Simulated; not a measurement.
# Cd2Pd2, a composed functional: a self-consistent calculation at fixed positions

Program: an electronic-structure code (development build), plane waves with its own PAW datasets. The cell is a known structure type with other elements put in, at an estimated volume. It was generated, and needn't be a real material.

## Input

Lengths are in Å, energies in eV and positions fractional. Keys for the starting density, mixing and convergence are left out.

```yaml
crystal:
  lattice:
    - [4.195653, 0.0, 0.0]
    - [0.0, 4.195653, 0.0]
    - [0.0, 0.0, 3.640797]
  atoms:
    - { symbol: Cd, position: [0.0, 0.0, 0.0] }
    - { symbol: Pd, position: [0.0, 0.5, 0.5] }
    - { symbol: Pd, position: [0.5, 0.0, 0.5] }
    - { symbol: Cd, position: [0.5, 0.5, 0.0] }
kpoints:
  mp_grid: { grid: [4, 4, 5], shift: [0.5, 0.5, 0.5] }
magnetization:
  spin_polarized: false
scf:
  occupations: { method: methfessel_paxton, width: 0.0183 }
  lower_state_search: "off"
hamiltonian:
  pseudopotentials: { kind: paw }
  xc: { exchange: r2scan, correlation: pbesol }
basis:
  ecutwfc: 500
```

## Result

- Free energy: -30543.8781 eV per cell, -7635.9695 eV per atom (its zero depends on the PAW datasets)
- Energy extrapolated to zero smearing: -30543.8779 eV per cell
- Valence electrons: 76
- k-points at the start of the run: 9
- Spin: not polarised

Electrons near each atom are the smooth valence density's integral over a sphere (radii in Å: Cd 1.40, Pd 1.40). The spheres may overlap, only waves up to 11 Å⁻¹ are summed, and the values aren't ionic charges.

| Atom | Electrons |
|---|---|
| Cd 1 | 18.97 |
| Pd 2 | 17.42 |
| Pd 3 | 17.42 |
| Cd 4 | 18.97 |

Long-wave Fourier components of the smooth valence density, as its integral over the cell times exp(-iG·r), in electrons:

| h k l | d, Å | Re | Im |
|---|---|---|---|
| 0 0 1 | 3.641 | 3.45 | 0.00 |
| 1 1 0 | 2.967 | 3.54 | 0.00 |
| 1 -1 0 | 2.967 | 3.54 | 0.00 |
| 1 1 1 | 2.300 | 39.6 | 0.00 |
| 1 1 -1 | 2.300 | 39.6 | 0.00 |
| 1 -1 1 | 2.300 | 39.6 | 0.00 |
| 1 -1 -1 | 2.300 | 39.6 | 0.00 |
| 0 2 0 | 2.098 | 35.6 | 0.00 |
| 2 0 0 | 2.098 | 35.6 | 0.00 |
| 0 0 2 | 1.820 | 29.0 | 0.00 |
| 0 2 1 | 1.818 | 3.58 | 0.00 |
| 0 2 -1 | 1.818 | 3.58 | 0.00 |
| 2 0 1 | 1.818 | 3.58 | 0.00 |
| 2 0 -1 | 1.818 | 3.58 | 0.00 |

This state isn't known to be the ground state.
